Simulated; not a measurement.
# PdCoO2, PBE: a self-consistent calculation at fixed positions

Program: an electronic-structure code (development build), plane waves with its own PAW datasets. The cell is strained, with displaced atoms. It was generated, and needn't be a real material.

## Input

Lengths are in Å, energies in eV and positions fractional. Keys for the starting density, mixing and convergence are left out.

```yaml
crystal:
  lattice:
    - [1.396196, 2.440102, 0.021091]
    - [-1.397357, 2.440772, 0.014544]
    - [0.014102, -1.583858, 5.883745]
  atoms:
    - { symbol: Pd, position: [0.036055, 0.990335, 0.000559] }
    - { symbol: Co, position: [0.53699, 0.492048, 0.495612] }
    - { symbol: O, position: [0.140257, 0.082506, 0.342778] }
    - { symbol: O, position: [0.782061, 0.995208, 0.642587] }
kpoints:
  mp_grid: { grid: [7, 7, 3], shift: [0.0, 0.5, 0.5] }
magnetization:
  spin_polarized: false
scf:
  occupations: { method: fermi_dirac }
  lower_state_search: "off"
hamiltonian:
  pseudopotentials: { kind: paw }
  xc: pbe
basis:
  ecutwfc: 420
```

## Result

- Free energy: -13230.6762 eV per cell, -3307.6691 eV per atom (its zero depends on the PAW datasets)
- Energy extrapolated to zero smearing: -13230.6449 eV per cell
- Valence electrons: 47
- k-points at the start of the run: 74
- Spin: not polarised

Electrons near each atom are the smooth valence density's integral over a sphere (radii in Å: Pd 1.40, Co 1.39, O 0.95). The spheres may overlap, only waves up to 11 Å⁻¹ are summed, and the values aren't ionic charges.

| Atom | Electrons |
|---|---|
| Pd 1 | 17.34 |
| Co 2 | 19.12 |
| O 3 | 5.80 |
| O 4 | 5.89 |

Long-wave Fourier components of the smooth valence density, as its integral over the cell times exp(-iG·r), in electrons:

| h k l | d, Å | Re | Im |
|---|---|---|---|
| 0 0 1 | 5.895 | -6.04 | -0.78 |
| 0 0 2 | 2.948 | 21.2 | 0.35 |
| 1 1 -1 | 2.413 | 3.65 | 0.55 |
| 1 0 0 | 2.405 | 1.52 | 1.21 |
| 0 1 0 | 2.404 | 5.24 | -1.72 |
| 1 1 0 | 2.361 | 21.0 | -3.48 |
| 0 1 -1 | 2.337 | 17.4 | 1.52 |
| 1 0 -1 | 2.331 | 22.6 | -4.09 |
| 1 0 1 | 2.136 | 11.6 | -5.77 |
| 0 1 1 | 2.129 | 13.1 | 2.27 |
| 1 1 -2 | 2.123 | 11.4 | -3.06 |
| 1 1 1 | 2.022 | -7.57 | -0.04 |
| 0 1 -2 | 1.997 | -5.29 | 1.67 |
| 1 0 -2 | 1.989 | -7.80 | 0.23 |

This state isn't known to be the ground state.
